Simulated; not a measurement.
# Sc4Au4Si4, PBE: a self-consistent calculation at fixed positions

Program: an electronic-structure code (development build), plane waves with its own PAW datasets. The cell is a slab in vacuum. It was generated, and needn't be a real material.

## Input

Lengths are in Å, energies in eV and positions fractional. Keys for the starting density, mixing and convergence are left out.

```yaml
crystal:
  lattice:
    - [4.214206, 0.0, 0.0]
    - [0.041365, 6.814737, 0.0]
    - [0.0, 0.0, 23.26074793]
  atoms:
    - { symbol: Sc, position: [0.570697, 0.516436, 0.4720436] }
    - { symbol: Sc, position: [0.079608, 0.522553, 0.63457753] }
    - { symbol: Au, position: [0.079524, 0.219228, 0.41868528] }
    - { symbol: Au, position: [0.578953, 0.226911, 0.58055565] }
    - { symbol: Au, position: [0.068162, 0.796806, 0.42090079] }
    - { symbol: Au, position: [0.584188, 0.804641, 0.58198082] }
    - { symbol: Sc, position: [0.590173, 0.013027, 0.47133863] }
    - { symbol: Sc, position: [0.091016, 0.014795, 0.63300782] }
    - { symbol: Si, position: [0.600255, 0.305781, 0.36613083] }
    - { symbol: Si, position: [0.103722, 0.300711, 0.52336477] }
    - { symbol: Si, position: [0.593009, 0.694589, 0.36542247] }
    - { symbol: Si, position: [0.082726, 0.694287, 0.52832157] }
kpoints:
  mp_grid: { grid: [4, 3, 1], shift: [0.5, 0.0, 0.0] }
magnetization:
  spin_polarized: false
scf:
  occupations: { method: fermi_dirac, width: 0.1376 }
  lower_state_search: "off"
hamiltonian:
  pseudopotentials: { kind: paw }
  xc: pbe
efield:
  axis: 3
  dipole_correction: true
basis:
  ecutwfc: 420
```

## Result

- Free energy: -63685.7585 eV per cell, -5307.1465 eV per atom (its zero depends on the PAW datasets)
- Energy extrapolated to zero smearing: -63685.4367 eV per cell
- Valence electrons: 136
- k-points at the start of the run: 6
- Spin: not polarised

Electrons near each atom are the smooth valence density's integral over a sphere (radii in Å: Sc 1.40, Au 1.40, Si 1.40). The spheres may overlap, only waves up to 11 Å⁻¹ are summed, and the values aren't ionic charges.

| Atom | Electrons |
|---|---|
| Sc 1 | 9.62 |
| Sc 2 | 9.34 |
| Au 3 | 18.03 |
| Au 4 | 17.99 |
| Au 5 | 17.98 |
| Au 6 | 17.98 |
| Sc 7 | 9.53 |
| Sc 8 | 9.43 |
| Si 9 | 3.15 |
| Si 10 | 3.49 |
| Si 11 | 3.09 |
| Si 12 | 3.46 |

Long-wave Fourier components of the smooth valence density, as its integral over the cell times exp(-iG·r), in electrons:

| h k l | d, Å | Re | Im |
|---|---|---|---|
| 0 0 1 | 23.261 | -115 | 7.92 |
| 0 0 2 | 11.630 | 62.2 | -8.87 |
| 0 0 3 | 7.754 | -4.87 | 1.01 |
| 0 1 0 | 6.815 | 12.4 | -0.58 |
| 0 1 1 | 6.540 | -11.5 | 1.83 |
| 0 1 -1 | 6.540 | -10.5 | -0.67 |
| 0 1 2 | 5.880 | 7.52 | -1.93 |
| 0 1 -2 | 5.880 | 6.37 | 0.96 |
| 0 0 4 | 5.815 | -34.4 | 11.4 |
| 0 1 3 | 5.119 | -0.65 | 0.58 |
| 0 1 -3 | 5.119 | -0.61 | -0.25 |
| 0 0 5 | 4.652 | 47.5 | -21.0 |
| 0 1 4 | 4.424 | -7.27 | 1.48 |
| 0 1 -4 | 4.424 | -5.47 | -0.77 |

This state isn't known to be the ground state.
